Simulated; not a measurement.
# F6AuO2, r2SCAN: a self-consistent calculation at fixed positions

Program: an electronic-structure code (development build), plane waves with its own PAW datasets. The cell is strained, with displaced atoms. It was generated, and needn't be a real material.

## Input

Lengths are in Å, energies in eV and positions fractional. Keys for the starting density, mixing and convergence are left out.

```yaml
crystal:
  lattice:
    - [5.073345, -0.010031, 0.018026]
    - [-1.076242, 5.013318, -0.056491]
    - [-0.04207, -1.105045, 5.09535]
  atoms:
    - { symbol: F, position: [0.083492, 0.76762, 0.685411] }
    - { symbol: F, position: [0.920186, 0.247215, 0.319735] }
    - { symbol: F, position: [0.304691, 0.953055, 0.207315] }
    - { symbol: F, position: [0.680393, 0.04706, 0.795317] }
    - { symbol: Au, position: [0.005324, 0.999858, 0.003494] }
    - { symbol: O, position: [0.532385, 0.438902, 0.562237] }
    - { symbol: O, position: [0.473152, 0.571945, 0.441534] }
    - { symbol: F, position: [0.222624, 0.317334, 0.901121] }
    - { symbol: F, position: [0.763069, 0.687774, 0.10186] }
kpoints:
  mp_grid: { grid: [4, 4, 4], shift: [0.5, 0.5, 0.0] }
magnetization:
  spin_polarized: false
scf:
  occupations: { method: cold, width: 0.0608 }
  lower_state_search: "off"
hamiltonian:
  pseudopotentials: { kind: paw }
  xc: r2scan
basis:
  ecutwfc: 500
```

## Result

- Free energy: -19142.2857 eV per cell, -2126.9206 eV per atom (its zero depends on the PAW datasets)
- Energy extrapolated to zero smearing: -19142.2804 eV per cell
- Valence electrons: 73
- k-points at the start of the run: 32
- Spin: not polarised

Electrons near each atom are the smooth valence density's integral over a sphere (radii in Å: F 0.96, Au 1.40, O 0.95). The spheres may overlap, only waves up to 11 Å⁻¹ are summed, and the values aren't ionic charges.

| Atom | Electrons |
|---|---|
| F 1 | 6.66 |
| F 2 | 6.64 |
| F 3 | 6.65 |
| F 4 | 6.60 |
| Au 5 | 18.28 |
| O 6 | 6.10 |
| O 7 | 6.10 |
| F 8 | 6.64 |
| F 9 | 6.63 |

Long-wave Fourier components of the smooth valence density, as the integral over the cell of the density times exp(-iG·r), in electrons:

| h k l | d, Å | Re | Im |
|---|---|---|---|
| 0 0 1 | 5.084 | 14.5 | -0.25 |
| 1 0 0 | 4.951 | 13.2 | -0.58 |
| 0 1 0 | 4.886 | 13.9 | 0.34 |
| 0 1 -1 | 3.994 | 20.2 | -0.10 |
| 1 -1 0 | 3.933 | 18.7 | -0.23 |
| 1 0 -1 | 3.644 | 15.9 | -0.02 |
| 1 0 1 | 3.458 | 17.4 | -1.11 |
| 1 -1 1 | 3.340 | 12.9 | -0.68 |
| 0 1 1 | 3.187 | 18.3 | -0.08 |
| 1 1 0 | 3.151 | 14.2 | -1.51 |
| 1 -1 -1 | 2.922 | 13.0 | 0.36 |
| 1 1 -1 | 2.919 | 13.6 | 0.18 |
| 0 0 2 | 2.542 | 3.03 | -0.27 |
| 0 1 -2 | 2.493 | -19.6 | 0.38 |

This state isn't known to be the ground state.
